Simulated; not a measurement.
# K4Na2F12Mo2, PBE +U: a self-consistent calculation at fixed positions

Program: an electronic-structure code (development build), plane waves with its own PAW datasets. The cell is a slab in vacuum. It was generated, and needn't be a real material.

## Input

Lengths are in Å, energies in eV and positions fractional. Keys for the starting density, mixing and convergence are left out.

```yaml
crystal:
  lattice:
    - [6.079064, 0.0, 0.0]
    - [0.234009, -8.420327, 0.0]
    - [0.0, 0.0, 21.67827]
  atoms:
    - { symbol: K, position: [0.096338, 0.614336, 0.11069] }
    - { symbol: K, position: [0.643436, 0.131594, 0.232809] }
    - { symbol: K, position: [0.1262, 0.15053, 0.113766] }
    - { symbol: K, position: [0.601111, 0.593538, 0.242408] }
    - { symbol: Na, position: [0.642343, 0.897268, 0.111197] }
    - { symbol: Na, position: [0.122831, 0.38496, 0.24499] }
    - { symbol: F, position: [0.844118, 0.37645, 0.035183] }
    - { symbol: F, position: [0.333313, 0.886925, 0.171829] }
    - { symbol: F, position: [0.319281, 0.884033, 0.041816] }
    - { symbol: F, position: [0.886048, 0.383171, 0.170214] }
    - { symbol: F, position: [0.928542, 0.904476, 0.027955] }
    - { symbol: F, position: [0.389981, 0.362193, 0.168105] }
    - { symbol: F, position: [0.392364, 0.378684, 0.046368] }
    - { symbol: F, position: [0.881492, 0.864864, 0.172644] }
    - { symbol: F, position: [0.629542, 0.623928, 0.099739] }
    - { symbol: F, position: [0.155112, 0.10032, 0.250739] }
    - { symbol: F, position: [0.64116, 0.129773, 0.099752] }
    - { symbol: F, position: [0.12885, 0.632214, 0.248712] }
    - { symbol: Mo, position: [0.629592, 0.38996, 0.107631], spin: 2.0 }
    - { symbol: Mo, position: [0.106881, 0.864711, 0.24869], spin: 2.0 }
kpoints:
  mp_grid: { grid: [3, 2, 1], shift: [0.0, 0.0, 0.0] }
magnetization:
  spin_polarized: true
scf:
  occupations: { method: fermi_dirac, width: 0.083 }
hamiltonian:
  pseudopotentials: { kind: paw }
  xc: pbe
  hubbard:
    sites: [{ species: Mo, l: d, u_eff: 2.47 }]
    projectors: all-electron-ortho-atomic
basis:
  ecutwfc: 420
```

## Result

- Free energy: -28740.6368 eV per cell, -1437.0318 eV per atom (its zero depends on the PAW datasets)
- Energy extrapolated to zero smearing: -28740.5782 eV per cell
- Valence electrons: 166
- k-points at the start of the run: 4
- Spin: collinear
- Total spin moment of the cell: about 5.9 μB

Electrons near each atom are the smooth valence density's integral over a sphere (radii in Å: K 1.40, Na 1.40, F 0.96, Mo 1.40). The spheres may overlap, only waves up to 11 Å⁻¹ are summed, and the values aren't ionic charges. The spin moments are the program's own, from other spheres that don't overlap.

| Atom | Electrons | Spin moment, μB |
|---|---|---|
| K 1 | 7.81 | 0.00 |
| K 2 | 7.81 | 0.01 |
| K 3 | 7.82 | 0.00 |
| K 4 | 7.80 | 0.02 |
| Na 5 | 8.74 | 0.00 |
| Na 6 | 8.43 | 0.00 |
| F 7 | 6.64 | 0.01 |
| F 8 | 6.68 | 0.05 |
| F 9 | 6.49 | -0.44 |
| F 10 | 6.74 | 0.03 |
| F 11 | 6.46 | -0.49 |
| F 12 | 6.76 | 0.03 |
| F 13 | 6.68 | 0.03 |
| F 14 | 6.71 | 0.05 |
| F 15 | 6.71 | 0.03 |
| F 16 | 6.73 | 0.05 |
| F 17 | 6.69 | 0.00 |
| F 18 | 6.77 | 0.06 |
| Mo 19 | 12.83 | 1.28 |
| Mo 20 | 12.61 | 1.86 |

Long-wave Fourier components of the smooth valence density, as the integral over the cell of the density times exp(-iG·r), in electrons:

| h k l | d, Å | Re | Im |
|---|---|---|---|
| 0 0 1 | 21.678 | 85.0 | -119 |
| 0 0 2 | 10.839 | -30.9 | -90.4 |
| 0 1 0 | 8.420 | -1.14 | -1.81 |
| 0 1 1 | 7.849 | -2.05 | -4.54 |
| 0 1 -1 | 7.849 | -2.87 | -5.54 |
| 0 0 3 | 7.226 | -33.2 | -10.7 |
| 0 1 2 | 6.650 | -8.38 | -1.10 |
| 0 1 -2 | 6.650 | 4.17 | -9.36 |
| 1 0 0 | 6.077 | 5.62 | -0.93 |
| 1 0 1 | 5.851 | -12.8 | 2.80 |
| 1 0 -1 | 5.851 | -0.40 | 18.4 |
| 0 1 3 | 5.484 | -6.01 | 8.56 |
| 0 1 -3 | 5.484 | 10.7 | -2.56 |
| 0 0 4 | 5.420 | 8.44 | -10.7 |

This state isn't known to be the ground state.
